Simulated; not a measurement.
# Se6Mo6Ag, a composed functional: a self-consistent calculation at fixed positions

Program: an electronic-structure code (development build), plane waves with its own PAW datasets. The cell is a slab in vacuum. It was generated, and needn't be a real material.

## Input

Lengths are in Å, energies in eV and positions fractional. Keys for the starting density, mixing and convergence are left out.

```yaml
crystal:
  lattice:
    - [4.476166, 0.0, 0.0]
    - [-2.213113, -8.518204, 0.0]
    - [0.0, 0.0, 24.05778782]
  atoms:
    - { symbol: Se, position: [0.954912, 0.883847, 0.52673662] }
    - { symbol: Se, position: [0.810926, 0.56959, 0.43519506] }
    - { symbol: Mo, position: [0.122217, 0.195377, 0.54490015] }
    - { symbol: Mo, position: [0.639938, 0.247947, 0.41947734] }
    - { symbol: Ag, position: [0.763944, 0.473135, 0.64668406] }
    - { symbol: Mo, position: [0.064804, 0.084709, 0.44632236] }
    - { symbol: Mo, position: [0.705298, 0.36039, 0.52574406] }
    - { symbol: Se, position: [0.17962, 0.304681, 0.35331594] }
    - { symbol: Se, position: [0.618035, 0.157048, 0.61336799] }
    - { symbol: Se, position: [0.276298, 0.521142, 0.56229023] }
    - { symbol: Se, position: [0.496026, 0.941156, 0.40178609] }
    - { symbol: Mo, position: [0.22719, 0.38772, 0.46100416] }
    - { symbol: Mo, position: [0.562278, 0.058509, 0.50819759] }
kpoints:
  mp_grid: { grid: [4, 2, 1], shift: [0.5, 0.5, 0.0] }
magnetization:
  spin_polarized: false
scf:
  occupations: { method: fermi_dirac, width: 0.0165 }
  lower_state_search: "off"
hamiltonian:
  pseudopotentials: { kind: paw }
  xc: { exchange: r2scan, correlation: pbesol }
efield:
  axis: 3
  dipole_correction: true
  amplitude: 0.237
basis:
  ecutwfc: 500
```

## Result

- Free energy: -70369.5298 eV per cell, -5413.0408 eV per atom (its zero depends on the PAW datasets)
- Energy extrapolated to zero smearing: -70369.5298 eV per cell
- Valence electrons: 199
- k-points at the start of the run: 4
- Spin: not polarised

Electrons near each atom are the smooth valence density's integral over a sphere (radii in Å: Se 1.40, Mo 1.40, Ag 1.40). The spheres may overlap, only waves up to 11 Å⁻¹ are summed, and the values aren't ionic charges.

| Atom | Electrons |
|---|---|
| Se 1 | 15.14 |
| Se 2 | 15.00 |
| Mo 3 | 12.91 |
| Mo 4 | 12.75 |
| Ag 5 | 17.80 |
| Mo 6 | 12.86 |
| Mo 7 | 12.82 |
| Se 8 | 15.00 |
| Se 9 | 15.11 |
| Se 10 | 15.08 |
| Se 11 | 15.06 |
| Mo 12 | 12.82 |
| Mo 13 | 12.88 |

Long-wave Fourier components of the smooth valence density, as its integral over the cell times exp(-iG·r), in electrons:

| h k l | d, Å | Re | Im |
|---|---|---|---|
| 0 0 1 | 24.058 | -170 | -2.04 |
| 0 0 2 | 12.029 | 102 | 5.03 |
| 0 1 0 | 8.518 | -7.99 | -60.3 |
| 0 1 1 | 8.030 | -0.47 | 37.1 |
| 0 1 -1 | 8.030 | 4.67 | 60.6 |
| 0 0 3 | 8.019 | -30.5 | -8.18 |
| 0 1 2 | 6.952 | 11.8 | -7.28 |
| 0 1 -2 | 6.952 | 8.16 | -37.3 |
| 0 0 4 | 6.014 | -11.1 | 8.84 |
| 0 1 3 | 5.839 | -15.2 | -10.1 |
| 0 1 -3 | 5.839 | -18.5 | 5.66 |
| 0 1 4 | 4.913 | 8.61 | 7.63 |
| 0 1 -4 | 4.913 | 16.2 | 15.4 |
| 0 0 5 | 4.812 | 17.7 | -4.22 |

This state isn't known to be the ground state.
